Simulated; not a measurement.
# Ta2O6Ag2HgCu2Sb4, r2SCAN: a self-consistent calculation at fixed positions

Program: an electronic-structure code (development build), plane waves with its own PAW datasets. The cell is a stack of two films. It was generated, and needn't be a real material.

## Input

Lengths are in Å, energies in eV and positions fractional. Keys for the starting density, mixing and convergence are left out.

```yaml
crystal:
  lattice:
    - [5.419498, 0.090822, 0.026684]
    - [-0.090808, -5.345283, 0.057175]
    - [0.049236, -0.105512, 9.988029]
  atoms:
    - { symbol: Ta, position: [0.962051, 0.230485, 0.284721] }
    - { symbol: Ta, position: [0.445438, 0.717088, 0.281018] }
    - { symbol: O, position: [0.998721, 0.223553, 0.092066] }
    - { symbol: O, position: [0.166851, 0.962449, 0.304351] }
    - { symbol: O, position: [0.691952, 0.003631, 0.261249] }
    - { symbol: O, position: [0.722201, 0.504875, 0.263288] }
    - { symbol: O, position: [0.386108, 0.72222, 0.091813] }
    - { symbol: O, position: [0.242837, 0.433371, 0.304041] }
    - { symbol: Ag, position: [0.450916, 0.214961, 0.087719] }
    - { symbol: Ag, position: [0.95582, 0.724922, 0.081565] }
    - { symbol: Hg, position: [0.403137, 0.440245, 0.640103] }
    - { symbol: Cu, position: [0.908123, 0.962555, 0.642656] }
    - { symbol: Cu, position: [0.908699, 0.467593, 0.905258] }
    - { symbol: Sb, position: [0.683715, 0.713565, 0.774964] }
    - { symbol: Sb, position: [0.142014, 0.202, 0.776473] }
    - { symbol: Sb, position: [0.685215, 0.2035, 0.501659] }
    - { symbol: Sb, position: [0.148291, 0.718836, 0.513813] }
kpoints:
  mp_grid: { grid: [4, 4, 2], shift: [0.5, 0.5, 0.5] }
magnetization:
  spin_polarized: false
scf:
  occupations: { method: methfessel_paxton, width: 0.1396 }
  lower_state_search: "off"
hamiltonian:
  pseudopotentials: { kind: paw }
  xc: r2scan
basis:
  ecutwfc: 500
```

## Result

- Free energy: -91586.9663 eV per cell, -5387.4686 eV per atom (its zero depends on the PAW datasets)
- Energy extrapolated to zero smearing: -91586.9664 eV per cell
- Valence electrons: 218
- k-points at the start of the run: 16
- Spin: not polarised

Electrons near each atom are the smooth valence density's integral over a sphere (radii in Å: Ta 1.40, O 0.95, Ag 1.40, Hg 1.40, Cu 1.40, Sb 1.40). The spheres may overlap, only waves up to 11 Å⁻¹ are summed, and the values aren't ionic charges.

| Atom | Electrons |
|---|---|
| Ta 1 | 12.45 |
| Ta 2 | 12.06 |
| O 3 | 5.65 |
| O 4 | 5.87 |
| O 5 | 5.86 |
| O 6 | 5.84 |
| O 7 | 5.63 |
| O 8 | 5.96 |
| Ag 9 | 17.80 |
| Ag 10 | 17.98 |
| Hg 11 | 19.38 |
| Cu 12 | 19.68 |
| Cu 13 | 19.01 |
| Sb 14 | 13.49 |
| Sb 15 | 13.55 |
| Sb 16 | 13.44 |
| Sb 17 | 13.36 |

Long-wave Fourier components of the smooth valence density, as its integral over the cell times exp(-iG·r), in electrons:

| h k l | d, Å | Re | Im |
|---|---|---|---|
| 0 0 1 | 9.986 | -0.49 | -2.37 |
| 1 0 0 | 5.417 | 22.3 | 7.56 |
| 0 1 0 | 5.342 | -13.4 | -6.05 |
| 0 0 2 | 4.993 | -16.3 | -33.8 |
| 1 0 1 | 4.782 | 1.55 | 17.4 |
| 0 1 1 | 4.753 | -13.6 | -8.22 |
| 1 0 -1 | 4.741 | 18.4 | -5.58 |
| 0 1 -1 | 4.669 | -15.3 | 6.83 |
| 1 -1 0 | 3.870 | 16.4 | -0.81 |
| 1 1 0 | 3.741 | 7.11 | 15.8 |
| 1 0 2 | 3.691 | -2.23 | 12.0 |
| 0 1 2 | 3.688 | -2.07 | -16.1 |
| 1 0 -2 | 3.652 | 13.9 | -11.8 |
| 1 -1 -1 | 3.618 | -3.99 | -54.9 |

This state isn't known to be the ground state.
